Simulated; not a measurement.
# Au2Zn4, r2SCAN: a self-consistent calculation at fixed positions

Program: an electronic-structure code (development build), plane waves with its own PAW datasets. The cell is a known structure type with other elements put in, then strained and with its atoms displaced. It was generated, and needn't be a real material.

## Input

Lengths are in Å, energies in eV and positions fractional. Keys for the starting density, mixing and convergence are left out.

```yaml
crystal:
  lattice:
    - [0.031789, -0.018687, 4.719536]
    - [3.097028, -3.09855, 2.392487]
    - [3.027268, 3.06058, -2.351275]
  atoms:
    - { symbol: Au, position: [0.261126, 0.002709, 0.00487] }
    - { symbol: Au, position: [0.749981, 0.014069, 0.014049] }
    - { symbol: Zn, position: [0.66702, 0.487393, 0.82174] }
    - { symbol: Zn, position: [0.167184, 0.189295, 0.495827] }
    - { symbol: Zn, position: [0.360535, 0.490859, 0.186038] }
    - { symbol: Zn, position: [0.843485, 0.818682, 0.508029] }
kpoints:
  mp_grid: { grid: [5, 4, 4], shift: [0.0, 0.5, 0.5] }
magnetization:
  spin_polarized: false
scf:
  occupations: { method: fermi_dirac }
  lower_state_search: "off"
hamiltonian:
  pseudopotentials: { kind: paw }
  xc: r2scan
basis:
  ecutwfc: 500
```

## Result

- Free energy: -39627.9755 eV per cell, -6604.6626 eV per atom (its zero depends on the PAW datasets)
- Energy extrapolated to zero smearing: -39627.9470 eV per cell
- Valence electrons: 86
- k-points at the start of the run: 40
- Spin: not polarised

Electrons near each atom are the smooth valence density's integral over a sphere (radii in Å: Au 1.40, Zn 1.40). The spheres may overlap, only waves up to 11 Å⁻¹ are summed, and the values aren't ionic charges.

| Atom | Electrons |
|---|---|
| Au 1 | 18.67 |
| Au 2 | 18.66 |
| Zn 3 | 11.43 |
| Zn 4 | 11.45 |
| Zn 5 | 11.46 |
| Zn 6 | 11.44 |

Long-wave Fourier components of the smooth valence density, as its integral over the cell times exp(-iG·r), in electrons:

| h k l | d, Å | Re | Im |
|---|---|---|---|
| 0 1 0 | 4.363 | 17.8 | -3.13 |
| 0 0 1 | 4.309 | 18.0 | -1.73 |
| 1 1 0 | 3.762 | 0.17 | 0.43 |
| 1 1 -1 | 3.756 | 1.14 | -0.56 |
| 1 0 0 | 3.728 | -1.78 | 0.63 |
| 1 0 -1 | 3.714 | -1.43 | -0.44 |
| 0 1 -1 | 3.070 | 10.6 | -0.44 |
| 0 1 1 | 3.062 | 9.43 | -2.72 |
| 1 2 -1 | 2.395 | 21.5 | -0.49 |
| 1 2 0 | 2.394 | -22.3 | 0.67 |
| 1 1 1 | 2.370 | 22.6 | -1.23 |
| 1 -1 0 | 2.368 | 21.2 | -1.41 |
| 1 1 -2 | 2.365 | -24.7 | -0.16 |
| 1 0 1 | 2.363 | -22.4 | 1.97 |

This state isn't known to be the ground state.
